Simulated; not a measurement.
# DyFeGe3, a composed functional: a self-consistent calculation at fixed positions

Program: an electronic-structure code (development build), plane waves with its own PAW datasets. The cell is a known structure type with other elements put in, then strained and with its atoms displaced. It was generated, and needn't be a real material.

## Input

Lengths are in Å, energies in eV and positions fractional. Keys for the starting density, mixing and convergence are left out.

```yaml
crystal:
  lattice:
    - [0.106231, 4.359107, 0.140193]
    - [4.544102, 0.106231, 0.068896]
    - [2.246482, 2.072559, -4.81211]
  atoms:
    - { symbol: Dy, position: [0.972108, 0.976832, 0.019427] }
    - { symbol: Fe, position: [0.632333, 0.679144, 0.699296] }
    - { symbol: Ge, position: [0.466757, 0.419122, 0.122542] }
    - { symbol: Ge, position: [0.748784, 0.270138, 0.490053] }
    - { symbol: Ge, position: [0.275842, 0.73587, 0.495481] }
kpoints:
  mp_grid: { grid: [5, 4, 4], shift: [0.0, 0.5, 0.0] }
magnetization:
  spin_polarized: false
scf:
  occupations: { method: fermi_dirac }
  lower_state_search: "off"
hamiltonian:
  pseudopotentials: { kind: paw }
  xc:
    exchange: { pbe: { weight: 1.0, kappa: 0.463, mu: 0.1004 } }
    correlation: pbe
basis:
  ecutwfc: 420
```

## Result

- Free energy: -27582.4317 eV per cell, -5516.4863 eV per atom (its zero depends on the PAW datasets)
- Energy extrapolated to zero smearing: -27582.0099 eV per cell
- Valence electrons: 78
- k-points at the start of the run: 40
- Spin: not polarised

Electrons near each atom are the smooth valence density's integral over a sphere (radii in Å: Dy 1.40, Fe 1.40, Ge 1.40). The spheres may overlap, only waves up to 11 Å⁻¹ are summed, and the values aren't ionic charges.

| Atom | Electrons |
|---|---|
| Dy 1 | 17.84 |
| Fe 2 | 16.18 |
| Ge 3 | 13.17 |
| Ge 4 | 12.91 |
| Ge 5 | 12.99 |

Long-wave Fourier components of the smooth valence density, as its integral over the cell times exp(-iG·r), in electrons:

| h k l | d, Å | Re | Im |
|---|---|---|---|
| 0 0 1 | 4.907 | -3.36 | 1.97 |
| 0 1 0 | 4.166 | -2.91 | 8.88 |
| 0 1 1 | 4.075 | -3.28 | -5.89 |
| 1 0 0 | 4.073 | -6.91 | 10.3 |
| 1 0 1 | 3.885 | 1.29 | -4.83 |
| 1 1 1 | 3.215 | 14.9 | 2.33 |
| 1 -1 0 | 3.070 | 14.1 | 2.01 |
| 1 1 0 | 2.777 | 32.5 | -2.09 |
| 1 0 -1 | 2.698 | 17.1 | 0.21 |
| 0 1 -1 | 2.691 | 21.4 | -4.33 |
| 1 -1 -1 | 2.633 | 36.4 | -6.57 |
| 0 1 2 | 2.618 | 14.7 | 1.45 |
| 1 1 2 | 2.610 | 32.4 | 4.39 |
| 1 -1 1 | 2.574 | 26.5 | -0.49 |

This state isn't known to be the ground state.
